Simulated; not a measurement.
# Cs2Lu2Cd2Te6, r2SCAN: a self-consistent calculation at fixed positions

Program: an electronic-structure code (development build), plane waves with its own PAW datasets. The cell matches entry 4304175 of the Crystallography Open Database, at 0.997 times its volume per atom.

## Input

Lengths are in Å, energies in eV and positions fractional. Keys for the starting density, mixing and convergence are left out.

```yaml
crystal:
  lattice:
    - [2.21955619, 8.41123891, 0.0]
    - [2.21955619, -8.41123891, 0.0]
    - [0.0, 0.0, -11.65916282]
  atoms:
    - { symbol: Cs, position: [0.74838, 0.25162, 0.25] }
    - { symbol: Cs, position: [0.25162, 0.74838, 0.75] }
    - { symbol: Lu, position: [0.0, 0.0, 0.5] }
    - { symbol: Lu, position: [0.0, 0.0, 0.0] }
    - { symbol: Cd, position: [0.45883, 0.54117, 0.25] }
    - { symbol: Cd, position: [0.54117, 0.45883, 0.75] }
    - { symbol: Te, position: [0.37814, 0.62186, 0.4571] }
    - { symbol: Te, position: [0.62186, 0.37814, 0.9571] }
    - { symbol: Te, position: [0.62186, 0.37814, 0.5429] }
    - { symbol: Te, position: [0.37814, 0.62186, 0.0429] }
    - { symbol: Te, position: [0.0632, 0.9368, 0.25] }
    - { symbol: Te, position: [0.9368, 0.0632, 0.75] }
kpoints:
  mp_grid: { grid: [4, 4, 2], shift: [0.5, 0.5, 0.0] }
magnetization:
  spin_polarized: false
scf:
  occupations: { method: fermi_dirac }
  lower_state_search: "off"
hamiltonian:
  pseudopotentials: { kind: paw }
  xc: r2scan
basis:
  ecutwfc: 500
```

## Result

- Free energy: -99379.5070 eV per cell, -8281.6256 eV per atom (its zero depends on the PAW datasets)
- Energy extrapolated to zero smearing: -99379.5070 eV per cell
- Valence electrons: 204
- k-points at the start of the run: 12
- Spin: not polarised

Electrons near each atom are the smooth valence density's integral over a sphere (radii in Å: Cs 1.40, Lu 1.40, Cd 1.40, Te 1.40). The spheres may overlap, only waves up to 11 Å⁻¹ are summed, and the values aren't ionic charges.

| Atom | Electrons |
|---|---|
| Cs 1 | 6.68 |
| Cs 2 | 6.68 |
| Lu 3 | 22.71 |
| Lu 4 | 22.71 |
| Cd 5 | 18.79 |
| Cd 6 | 18.79 |
| Te 7 | 14.22 |
| Te 8 | 14.22 |
| Te 9 | 14.22 |
| Te 10 | 14.22 |
| Te 11 | 14.25 |
| Te 12 | 14.25 |

Long-wave Fourier components of the smooth valence density, as its integral over the cell times exp(-iG·r), in electrons:

| h k l | d, Å | Re | Im |
|---|---|---|---|
| 1 -1 0 | 8.411 | 87.5 | 0.00 |
| 1 -1 1 | 6.821 | 12.7 | 0.00 |
| 1 -1 -1 | 6.821 | -12.7 | 0.00 |
| 0 0 2 | 5.830 | 15.7 | 0.00 |
| 1 -1 2 | 4.791 | 7.57 | 0.00 |
| 1 -1 -2 | 4.791 | 7.57 | 0.00 |
| 0 1 0 | 4.292 | -3.70 | 0.00 |
| 1 0 0 | 4.292 | -3.70 | 0.00 |
| 2 -2 0 | 4.206 | 17.9 | 0.00 |
| 0 1 1 | 4.028 | 16.4 | 0.00 |
| 0 1 -1 | 4.028 | -16.4 | 0.00 |
| 1 0 1 | 4.028 | -16.4 | 0.00 |
| 1 0 -1 | 4.028 | 16.4 | 0.00 |
| 2 -2 1 | 3.956 | 5.01 | 0.00 |

This state isn't known to be the ground state.
